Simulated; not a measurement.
# Se4Hg3Ta, PBE: a self-consistent calculation at fixed positions

Program: an electronic-structure code (development build), plane waves with its own PAW datasets. The cell is a known structure type with other elements put in, at an estimated volume. It was generated, and needn't be a real material.

## Input

Lengths are in Å, energies in eV and positions fractional. Keys for the starting density, mixing and convergence are left out.

```yaml
crystal:
  lattice:
    - [-3.873125, 3.873125, 3.873125]
    - [3.873125, -3.873125, 3.873125]
    - [3.873125, 3.873125, -3.873125]
  atoms:
    - { symbol: Se, position: [0.36, 0.36, 0.36] }
    - { symbol: Se, position: [0.64, 0.0, 0.0] }
    - { symbol: Se, position: [0.0, 0.0, 0.64] }
    - { symbol: Se, position: [0.0, 0.64, 0.0] }
    - { symbol: Hg, position: [0.0, 0.5, 0.5] }
    - { symbol: Hg, position: [0.5, 0.0, 0.5] }
    - { symbol: Hg, position: [0.5, 0.5, 0.0] }
    - { symbol: Ta, position: [0.0, 0.0, 0.0] }
kpoints:
  mp_grid: { grid: [4, 4, 4], shift: [0.0, 0.0, 0.0] }
magnetization:
  spin_polarized: false
scf:
  occupations: { method: fermi_dirac }
  lower_state_search: "off"
hamiltonian:
  pseudopotentials: { kind: paw }
  xc: pbe
basis:
  ecutwfc: 420
```

## Result

- Free energy: -73249.6685 eV per cell, -9156.2086 eV per atom (its zero depends on the PAW datasets)
- Energy extrapolated to zero smearing: -73249.5539 eV per cell
- Valence electrons: 137
- k-points at the start of the run: 8
- Spin: not polarised

Electrons near each atom are the smooth valence density's integral over a sphere (radii in Å: Se 1.40, Hg 1.40, Ta 1.40). The spheres may overlap, only waves up to 11 Å⁻¹ are summed, and the values aren't ionic charges.

| Atom | Electrons |
|---|---|
| Se 1 | 14.97 |
| Se 2 | 14.97 |
| Se 3 | 14.97 |
| Se 4 | 14.97 |
| Hg 5 | 18.42 |
| Hg 6 | 18.42 |
| Hg 7 | 18.42 |
| Ta 8 | 11.33 |

Long-wave Fourier components of the smooth valence density, as its integral over the cell times exp(-iG·r), in electrons:

| h k l | d, Å | Re | Im |
|---|---|---|---|
| 0 0 1 | 5.477 | 3.29 | 0.00 |
| 0 1 0 | 5.477 | 3.29 | 0.00 |
| 0 1 -1 | 5.477 | 3.29 | 0.00 |
| 1 0 0 | 5.477 | 3.29 | 0.00 |
| 1 0 -1 | 5.477 | 3.29 | 0.00 |
| 1 -1 0 | 5.477 | 3.29 | 0.00 |
| 1 1 -1 | 3.873 | 21.0 | 0.00 |
| 1 -1 1 | 3.873 | 21.0 | 0.00 |
| 1 -1 -1 | 3.873 | 21.0 | 0.00 |
| 0 1 1 | 3.162 | -11.4 | 28.4 |
| 0 1 -2 | 3.162 | -11.4 | 28.4 |
| 0 2 -1 | 3.162 | -11.4 | -28.4 |
| 1 0 1 | 3.162 | -11.4 | 28.4 |
| 1 0 -2 | 3.162 | -11.4 | 28.4 |

This state isn't known to be the ground state.
